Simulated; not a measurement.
# Er2S4Li2, PBE: a self-consistent calculation at fixed positions

Program: an electronic-structure code (development build), plane waves with its own PAW datasets. The cell is a known structure type with other elements put in, at an estimated volume. It was generated, and needn't be a real material.

## Input

Lengths are in Å, energies in eV and positions fractional. Keys for the starting density, mixing and convergence are left out.

```yaml
crystal:
  lattice:
    - [1.89581178, 3.2836436, 0.0]
    - [5.68743535, -3.2836436, 0.0]
    - [-1.89581178, 1.09454519, 6.38001583]
  atoms:
    - { symbol: Er, position: [0.0, 0.0, 0.0], spin: 3.0 }
    - { symbol: Er, position: [0.5, 0.5, 0.0], spin: -3.0 }
    - { symbol: S, position: [0.0, 0.25731, 0.77193] }
    - { symbol: S, position: [0.5, 0.75731, 0.77193] }
    - { symbol: S, position: [0.0, 0.74269, 0.22807] }
    - { symbol: S, position: [0.5, 0.24269, 0.22807] }
    - { symbol: Li, position: [0.0, 0.5, 0.5] }
    - { symbol: Li, position: [0.5, 0.0, 0.5] }
kpoints:
  mp_grid: { grid: [5, 3, 3], shift: [0.0, 0.5, 0.0] }
magnetization:
  spin_polarized: true
scf:
  occupations: { method: cold, width: 0.0308 }
hamiltonian:
  pseudopotentials: { kind: paw }
  xc: pbe
basis:
  ecutwfc: 420
```

## Result

- Free energy: -28205.6588 eV per cell, -3525.7074 eV per atom (its zero depends on the PAW datasets)
- Energy extrapolated to zero smearing: -28205.6588 eV per cell
- Valence electrons: 74
- k-points at the start of the run: 15
- Spin: collinear
- Total spin moment of the cell: about 0.0 μB

Electrons near each atom are the smooth valence density's integral over a sphere (radii in Å: Er 1.40, S 1.32, Li 1.40). The spheres may overlap, only waves up to 11 Å⁻¹ are summed, and the values aren't ionic charges. The spin moments are the program's own, from other spheres that don't overlap.

| Atom | Electrons | Spin moment, μB |
|---|---|---|
| Er 1 | 20.04 | 2.80 |
| Er 2 | 20.04 | -2.80 |
| S 3 | 5.47 | -0.02 |
| S 4 | 5.47 | 0.02 |
| S 5 | 5.47 | -0.02 |
| S 6 | 5.47 | 0.02 |
| Li 7 | 2.44 | 0.00 |
| Li 8 | 2.44 | 0.00 |

Long-wave Fourier components of the smooth valence density, as its integral over the cell times exp(-iG·r), in electrons:

| h k l | d, Å | Re | Im |
|---|---|---|---|
| 0 0 1 | 6.380 | 36.9 | 0.00 |
| 1 -1 0 | 3.236 | 25.9 | 0.00 |
| 1 1 0 | 3.236 | 25.9 | 0.00 |
| 0 2 -1 | 3.236 | 25.8 | 0.00 |
| 0 0 2 | 3.190 | 22.3 | 0.00 |
| 1 -1 1 | 3.106 | 21.8 | 0.00 |
| 1 1 -1 | 3.106 | 21.8 | 0.00 |
| 0 2 0 | 3.106 | 21.8 | 0.00 |
| 1 1 1 | 2.708 | 38.9 | 0.00 |
| 1 -1 -1 | 2.708 | 38.9 | 0.00 |
| 0 2 -2 | 2.708 | 38.9 | 0.00 |
| 0 2 1 | 2.492 | 20.1 | 0.00 |
| 1 -1 2 | 2.492 | 20.1 | 0.00 |
| 1 1 -2 | 2.492 | 20.1 | 0.00 |

This state isn't known to be the ground state. An open f shell has many self-consistent states, and a run often ends in a higher one.
